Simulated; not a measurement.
# Cd4S6K4, LDA: a self-consistent calculation at fixed positions

Program: an electronic-structure code (development build), plane waves with its own PAW datasets. The cell is a known structure type with other elements put in, at an estimated volume. It was generated, and needn't be a real material.

## Input

Lengths are in Å, energies in eV and positions fractional. Keys for the starting density, mixing and convergence are left out.

```yaml
crystal:
  lattice:
    - [7.027762, 0.0, 0.0]
    - [0.0, 7.362886, 0.0]
    - [-3.161901, 0.0, 6.482867]
  atoms:
    - { symbol: Cd, position: [0.33, 0.1243, 0.0676] }
    - { symbol: Cd, position: [0.67, 0.6243, 0.4324] }
    - { symbol: Cd, position: [0.67, 0.8757, 0.9324] }
    - { symbol: Cd, position: [0.33, 0.3757, 0.5676] }
    - { symbol: S, position: [0.3984, 0.3856, 0.2673] }
    - { symbol: S, position: [0.6016, 0.8856, 0.2327] }
    - { symbol: S, position: [0.6016, 0.6144, 0.7327] }
    - { symbol: S, position: [0.3984, 0.1144, 0.7673] }
    - { symbol: K, position: [0.1809, 0.8502, 0.4224] }
    - { symbol: K, position: [0.8191, 0.3502, 0.0776] }
    - { symbol: K, position: [0.8191, 0.1498, 0.5776] }
    - { symbol: K, position: [0.1809, 0.6498, 0.9224] }
    - { symbol: S, position: [0.0, 0.0, 0.0] }
    - { symbol: S, position: [0.0, 0.5, 0.5] }
kpoints:
  mp_grid: { grid: [3, 3, 3], shift: [0.0, 0.5, 0.5] }
magnetization:
  spin_polarized: false
scf:
  occupations: { method: fermi_dirac }
  lower_state_search: "off"
hamiltonian:
  pseudopotentials: { kind: paw }
  xc: lda
basis:
  ecutwfc: 420
```

## Result

- Free energy: -43685.1268 eV per cell, -3120.3662 eV per atom (its zero depends on the PAW datasets)
- Energy extrapolated to zero smearing: -43685.1268 eV per cell
- Valence electrons: 152
- k-points at the start of the run: 10
- Spin: not polarised

Electrons near each atom are the smooth valence density's integral over a sphere (radii in Å: Cd 1.40, S 1.32, K 1.40). The spheres may overlap, only waves up to 11 Å⁻¹ are summed, and the values aren't ionic charges.

| Atom | Electrons |
|---|---|
| Cd 1 | 19.10 |
| Cd 2 | 19.10 |
| Cd 3 | 19.10 |
| Cd 4 | 19.10 |
| S 5 | 5.49 |
| S 6 | 5.49 |
| S 7 | 5.49 |
| S 8 | 5.49 |
| K 9 | 7.88 |
| K 10 | 7.88 |
| K 11 | 7.88 |
| K 12 | 7.88 |
| S 13 | 5.51 |
| S 14 | 5.51 |

Long-wave Fourier components of the smooth valence density, as its integral over the cell times exp(-iG·r), in electrons:

| h k l | d, Å | Re | Im |
|---|---|---|---|
| 1 0 0 | 6.316 | -27.9 | 0.00 |
| 0 1 1 | 4.866 | 39.9 | 0.00 |
| 0 1 -1 | 4.866 | 39.9 | 0.00 |
| 1 1 0 | 4.794 | -28.3 | 0.00 |
| 1 -1 0 | 4.794 | 28.3 | 0.00 |
| 1 1 -1 | 4.668 | -2.86 | 0.00 |
| 1 -1 -1 | 4.668 | -2.86 | 0.00 |
| 0 2 0 | 3.681 | 2.38 | 0.00 |
| 1 0 -2 | 3.594 | 24.5 | 0.00 |
| 1 1 1 | 3.357 | -31.7 | 0.00 |
| 1 -1 1 | 3.357 | -31.7 | 0.00 |
| 0 0 2 | 3.241 | 43.5 | 0.00 |
| 1 1 -2 | 3.230 | -16.2 | 0.00 |
| 1 -1 -2 | 3.230 | 16.2 | 0.00 |

This state isn't known to be the ground state.
